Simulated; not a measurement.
# H2Gd, PBE +U: a self-consistent calculation at fixed positions

Program: an electronic-structure code (development build), plane waves with its own PAW datasets. The cell is a crystal's, with a point defect. It was generated, and needn't be a real material.

## Input

Lengths are in Å, energies in eV and positions fractional. Keys for the starting density, mixing and convergence are left out.

```yaml
crystal:
  lattice:
    - [-0.013491, 2.821641, 2.783448]
    - [2.723197, 0.055658, 2.714299]
    - [2.698989, 2.728284, 0.079866]
  atoms:
    - { symbol: H, position: [0.017573, 0.989834, 0.959836], spin: 0.0 }
    - { symbol: Gd, position: [0.285821, 0.27951, 0.214149], spin: 7.0 }
    - { symbol: H, position: [0.763902, 0.779414, 0.728238], spin: 0.0 }
kpoints:
  mp_grid: { grid: [6, 6, 6], shift: [0.0, 0.5, 0.5] }
magnetization:
  spin_polarized: true
scf:
  occupations: { method: fermi_dirac }
hamiltonian:
  pseudopotentials: { kind: paw }
  xc: pbe
  hubbard:
    projectors: all-electron-ortho-atomic
    sites: [{ species: Gd, l: f, u: 6.21, j: 0.45 }]
basis:
  ecutwfc: 420
```

## Result

- Free energy: -9364.9422 eV per cell, -3121.6474 eV per atom (its zero depends on the PAW datasets)
- Energy extrapolated to zero smearing: -9364.9320 eV per cell
- Valence electrons: 20
- k-points at the start of the run: 108
- Spin: collinear
- Total spin moment of the cell: about 7.9 μB

Electrons near each atom are the smooth valence density's integral over a sphere (radii in Å: H 0.66, Gd 1.40). The spheres may overlap, only waves up to 11 Å⁻¹ are summed, and the values aren't ionic charges. The spin moments are the program's own, from other spheres that don't overlap.

| Atom | Electrons | Spin moment, μB |
|---|---|---|
| H 1 | 0.67 | 0.00 |
| Gd 2 | 15.61 | 6.99 |
| H 3 | 0.58 | -0.02 |

Eigenvalues of the Hubbard occupation matrices (spin up; spin down):

- Gd 2 4f: 1.00 1.00 1.00 1.00 1.00 1.00 1.00; 0.00 0.00 0.00 0.00 0.00 0.00 0.01

Long-wave Fourier components of the smooth valence density, as the integral over the cell of the density times exp(-iG·r), in electrons:

| h k l | d, Å | Re | Im |
|---|---|---|---|
| 1 0 0 | 3.213 | -1.62 | -10.0 |
| 1 1 1 | 3.192 | 2.68 | 10.1 |
| 0 1 0 | 3.106 | -1.07 | -9.69 |
| 0 0 1 | 3.070 | 2.99 | -9.37 |
| 1 0 1 | 2.744 | -9.50 | 0.07 |
| 0 1 1 | 2.718 | -9.43 | -0.12 |
| 1 1 0 | 2.706 | -8.56 | 3.89 |
| 2 1 1 | 1.982 | 6.79 | -2.60 |
| 1 -1 0 | 1.944 | 7.07 | -0.29 |
| 1 2 1 | 1.922 | 6.51 | -2.20 |
| 1 1 2 | 1.917 | 6.88 | 0.46 |
| 1 0 -1 | 1.913 | 6.25 | -2.89 |
| 0 1 -1 | 1.876 | 6.15 | -2.53 |
| 2 0 1 | 1.682 | 1.37 | 4.33 |

This state isn't known to be the ground state.
